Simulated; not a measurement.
# O6V4, r2SCAN: a self-consistent calculation at fixed positions

Program: an electronic-structure code (development build), plane waves with its own PAW datasets. The cell is strained, with displaced atoms. It was generated, and needn't be a real material.

## Input

Lengths are in Å, energies in eV and positions fractional. Keys for the starting density, mixing and convergence are left out.

```yaml
crystal:
  lattice:
    - [4.27624386, 2.45052527, 0.01118938]
    - [4.3351049, -2.55172578, 0.00799792]
    - [5.56844459, -0.06852706, -4.57533004]
  atoms:
    - { symbol: O, position: [0.18314094, 0.51754326, 0.24263148] }
    - { symbol: O, position: [0.51299809, 0.79691353, 0.2464713] }
    - { symbol: O, position: [0.81928017, 0.49785595, 0.74457457] }
    - { symbol: O, position: [0.5004839, 0.19491895, 0.74760427] }
    - { symbol: O, position: [0.18213676, 0.80932779, 0.75406791] }
    - { symbol: O, position: [0.81960916, 0.18532379, 0.24114515] }
    - { symbol: V, position: [0.78392374, 0.7810094, 0.94178834] }
    - { symbol: V, position: [0.23646923, 0.24973297, 0.52494711] }
    - { symbol: V, position: [0.23471475, 0.22321245, 0.05305375] }
    - { symbol: V, position: [0.78156462, 0.76238731, 0.45652281] }
kpoints:
  mp_grid: { grid: [5, 5, 4], shift: [0.5, 0.0, 0.5] }
magnetization:
  spin_polarized: true
  magnetic_field: -3.74
scf:
  occupations: { method: fermi_dirac }
hamiltonian:
  pseudopotentials: { kind: paw }
  xc: r2scan
basis:
  ecutwfc: 500
```

## Result

- Free energy: -15078.0172 eV per cell, -1507.8017 eV per atom (its zero depends on the PAW datasets)
- Energy extrapolated to zero smearing: -15077.9618 eV per cell
- Valence electrons: 88
- k-points at the start of the run: 50
- Spin: collinear
- Total spin moment of the cell: about -0.3 μB

Electrons near each atom are the smooth valence density's integral over a sphere (radii in Å: O 0.95, V 1.40). The spheres may overlap, only waves up to 11 Å⁻¹ are summed, and the values aren't ionic charges. The spin moments are the program's own, from other spheres that don't overlap.

| Atom | Electrons | Spin moment, μB |
|---|---|---|
| O 1 | 5.87 | 0.00 |
| O 2 | 5.83 | 0.00 |
| O 3 | 5.86 | -0.01 |
| O 4 | 5.79 | -0.01 |
| O 5 | 6.31 | -0.01 |
| O 6 | 6.27 | 0.00 |
| V 7 | 14.96 | 0.47 |
| V 8 | 14.23 | -0.64 |
| V 9 | 14.44 | -0.61 |
| V 10 | 14.62 | 0.54 |

Long-wave Fourier components of the smooth valence density, as the integral over the cell of the density times exp(-iG·r), in electrons:

| h k l | d, Å | Re | Im |
|---|---|---|---|
| 0 0 1 | 4.588 | -0.23 | -0.85 |
| 1 1 1 | 4.153 | -0.08 | 0.19 |
| 0 1 1 | 4.141 | 1.40 | 0.18 |
| 1 0 1 | 4.063 | -2.01 | -0.06 |
| 0 1 0 | 3.720 | 1.19 | 0.54 |
| 1 0 0 | 3.669 | 3.95 | 0.04 |
| 1 1 2 | 3.584 | -38.1 | 0.04 |
| 1 1 0 | 2.741 | -27.5 | 2.82 |
| 0 1 2 | 2.678 | -11.4 | -0.67 |
| 1 0 2 | 2.655 | -10.3 | -0.44 |
| 1 2 2 | 2.513 | -6.49 | -0.58 |
| 1 -1 0 | 2.501 | 17.5 | -0.80 |
| 2 1 2 | 2.463 | -7.05 | -0.45 |
| 0 1 -1 | 2.349 | 2.97 | 0.15 |

This state isn't known to be the ground state.
